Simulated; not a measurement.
# Ag4F15Au4, a composed functional: a self-consistent calculation at fixed positions

Program: an electronic-structure code (development build), plane waves with its own PAW datasets. The cell is a crystal's, with a point defect. It was generated, and needn't be a real material.

## Input

Lengths are in Å, energies in eV and positions fractional. Keys for the starting density, mixing and convergence are left out.

```yaml
crystal:
  lattice:
    - [-2.6154, 8.928503, 5.581279]
    - [5.677519, 0.071285, 0.124671]
    - [2.757969, 2.95334, -5.468286]
  atoms:
    - { symbol: Ag, position: [0.130947, 0.259829, 0.622055] }
    - { symbol: Ag, position: [0.633182, 0.260886, 0.121657] }
    - { symbol: Ag, position: [0.374881, 0.748773, 0.865526] }
    - { symbol: Ag, position: [0.872085, 0.738914, 0.388109] }
    - { symbol: F, position: [0.26728, 0.043734, 0.506604] }
    - { symbol: F, position: [0.777334, 0.052386, 0.013445] }
    - { symbol: F, position: [0.017819, 0.217234, 0.268042] }
    - { symbol: F, position: [0.528614, 0.214574, 0.765002] }
    - { symbol: F, position: [0.106722, 0.729943, 0.350273] }
    - { symbol: F, position: [0.610292, 0.700094, 0.835235] }
    - { symbol: F, position: [0.354681, 0.536335, 0.585352] }
    - { symbol: F, position: [0.84974, 0.530904, 0.108031] }
    - { symbol: F, position: [0.483511, 0.799706, 0.222227] }
    - { symbol: F, position: [0.976348, 0.774686, 0.730652] }
    - { symbol: F, position: [0.22783, 0.96724, 0.962407] }
    - { symbol: F, position: [0.721014, 0.948876, 0.480016] }
    - { symbol: F, position: [0.640136, 0.441079, 0.40923] }
    - { symbol: F, position: [0.400045, 0.293263, 0.148148] }
    - { symbol: F, position: [0.896779, 0.298612, 0.665045] }
    - { symbol: Au, position: [0.24797, 0.001749, 0.255044] }
    - { symbol: Au, position: [0.743593, 0.024271, 0.744003] }
    - { symbol: Au, position: [0.996178, 0.51772, 0.96812] }
    - { symbol: Au, position: [0.500587, 0.504256, 0.503868] }
kpoints:
  mp_grid: { grid: [2, 4, 3], shift: [0.0, 0.0, 0.0] }
magnetization:
  spin_polarized: false
scf:
  occupations: { method: methfessel_paxton, width: 0.017 }
  lower_state_search: "off"
hamiltonian:
  pseudopotentials: { kind: paw }
  xc: { exchange: b88, correlation: vwn5 }
basis:
  ecutwfc: 420
```

## Result

- Free energy: -96058.3494 eV per cell, -4176.4500 eV per atom (its zero depends on the PAW datasets)
- Energy extrapolated to zero smearing: -96058.3493 eV per cell
- Valence electrons: 257
- k-points at the start of the run: 14
- Spin: not polarised

Electrons near each atom are the smooth valence density's integral over a sphere (radii in Å: Ag 1.40, F 0.96, Au 1.40). The spheres may overlap, only waves up to 11 Å⁻¹ are summed, and the values aren't ionic charges.

| Atom | Electrons |
|---|---|
| Ag 1 | 17.70 |
| Ag 2 | 17.71 |
| Ag 3 | 17.70 |
| Ag 4 | 17.70 |
| F 5 | 6.80 |
| F 6 | 6.74 |
| F 7 | 6.67 |
| F 8 | 6.71 |
| F 9 | 6.71 |
| F 10 | 6.67 |
| F 11 | 6.79 |
| F 12 | 6.68 |
| F 13 | 6.67 |
| F 14 | 6.89 |
| F 15 | 6.67 |
| F 16 | 6.70 |
| F 17 | 6.74 |
| F 18 | 6.66 |
| F 19 | 6.68 |
| Au 20 | 18.28 |
| Au 21 | 18.11 |
| Au 22 | 18.36 |
| Au 23 | 18.44 |

Long-wave Fourier components of the smooth valence density, as the integral over the cell of the density times exp(-iG·r), in electrons:

| h k l | d, Å | Re | Im |
|---|---|---|---|
| 1 0 0 | 10.555 | -4.83 | 7.31 |
| 0 0 1 | 6.234 | -8.95 | 2.16 |
| 1 0 -1 | 5.554 | 2.06 | 6.20 |
| 2 0 0 | 5.277 | -1.51 | 3.90 |
| 1 0 1 | 5.198 | -5.36 | 5.06 |
| 0 1 0 | 5.141 | 1.83 | -0.45 |
| 0 1 1 | 4.982 | 3.68 | -1.02 |
| 1 -1 0 | 4.977 | -1.16 | -9.90 |
| 1 -1 -1 | 4.967 | -3.17 | -1.99 |
| 1 1 0 | 4.333 | 6.35 | -4.90 |
| 2 0 -1 | 4.187 | 5.13 | 2.21 |
| 1 1 1 | 4.152 | -13.6 | -2.80 |
| 2 -1 -1 | 4.127 | -7.68 | -0.60 |
| 2 -1 0 | 4.054 | -24.4 | -14.0 |

This state isn't known to be the ground state.
